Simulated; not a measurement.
# TbRh, PBE: a self-consistent calculation at fixed positions

Program: an electronic-structure code (development build), plane waves with its own PAW datasets. The cell matches entry 2310184 of the Crystallography Open Database, at 0.966 times its volume per atom.

## Input

Lengths are in Å, energies in eV and positions fractional. Keys for the starting density, mixing and convergence are left out.

```yaml
crystal:
  lattice:
    - [3.37731629, 0.0, 0.0]
    - [0.0, 3.37731629, 0.0]
    - [0.0, 0.0, 3.37731629]
  atoms:
    - { symbol: Tb, position: [0.5, 0.5, 0.5], spin: 6.0 }
    - { symbol: Rh, position: [0.0, 0.0, 0.0], spin: 1.0 }
kpoints:
  mp_grid: { grid: [5, 5, 5], shift: [0.5, 0.5, 0.5] }
magnetization:
  spin_polarized: true
scf:
  occupations: { method: fermi_dirac }
hamiltonian:
  pseudopotentials: { kind: paw }
  xc: pbe
basis:
  ecutwfc: 420
```

## Result

- Free energy: -16348.0736 eV per cell, -8174.0368 eV per atom (its zero depends on the PAW datasets)
- Energy extrapolated to zero smearing: -16347.9734 eV per cell
- Valence electrons: 36
- k-points at the start of the run: 63 (the crystal's symmetry wasn't imposed)
- Spin: collinear
- Total spin moment of the cell: about 6.0 μB

Electrons near each atom are the smooth valence density's integral over a sphere (radii in Å: Tb 1.40, Rh 1.40). The spheres may overlap, only waves up to 11 Å⁻¹ are summed, and the values aren't ionic charges. The spin moments are the program's own, from other spheres that don't overlap.

| Atom | Electrons | Spin moment, μB |
|---|---|---|
| Tb 1 | 16.94 | 5.93 |
| Rh 2 | 16.30 | 0.00 |

Long-wave Fourier components of the smooth valence density, as its integral over the cell times exp(-iG·r), in electrons:

| h k l | d, Å | Re | Im |
|---|---|---|---|
| 0 0 1 | 3.377 | -0.78 | 0.00 |
| 0 1 0 | 3.377 | -0.78 | 0.00 |
| 1 0 0 | 3.377 | -0.78 | 0.00 |
| 0 1 1 | 2.388 | 17.9 | 0.00 |
| 0 1 -1 | 2.388 | 17.9 | 0.00 |
| 1 0 1 | 2.388 | 17.9 | 0.00 |
| 1 0 -1 | 2.388 | 17.9 | 0.00 |
| 1 1 0 | 2.388 | 17.9 | 0.00 |
| 1 -1 0 | 2.388 | 17.9 | 0.00 |
| 1 1 1 | 1.950 | -1.01 | 0.00 |
| 1 1 -1 | 1.950 | -1.02 | 0.00 |
| 1 -1 1 | 1.950 | -1.01 | 0.00 |
| 1 -1 -1 | 1.950 | -1.01 | 0.00 |
| 0 0 2 | 1.689 | 10.7 | 0.00 |

This state isn't known to be the ground state. An open f shell has many self-consistent states, and a run often ends in a higher one.
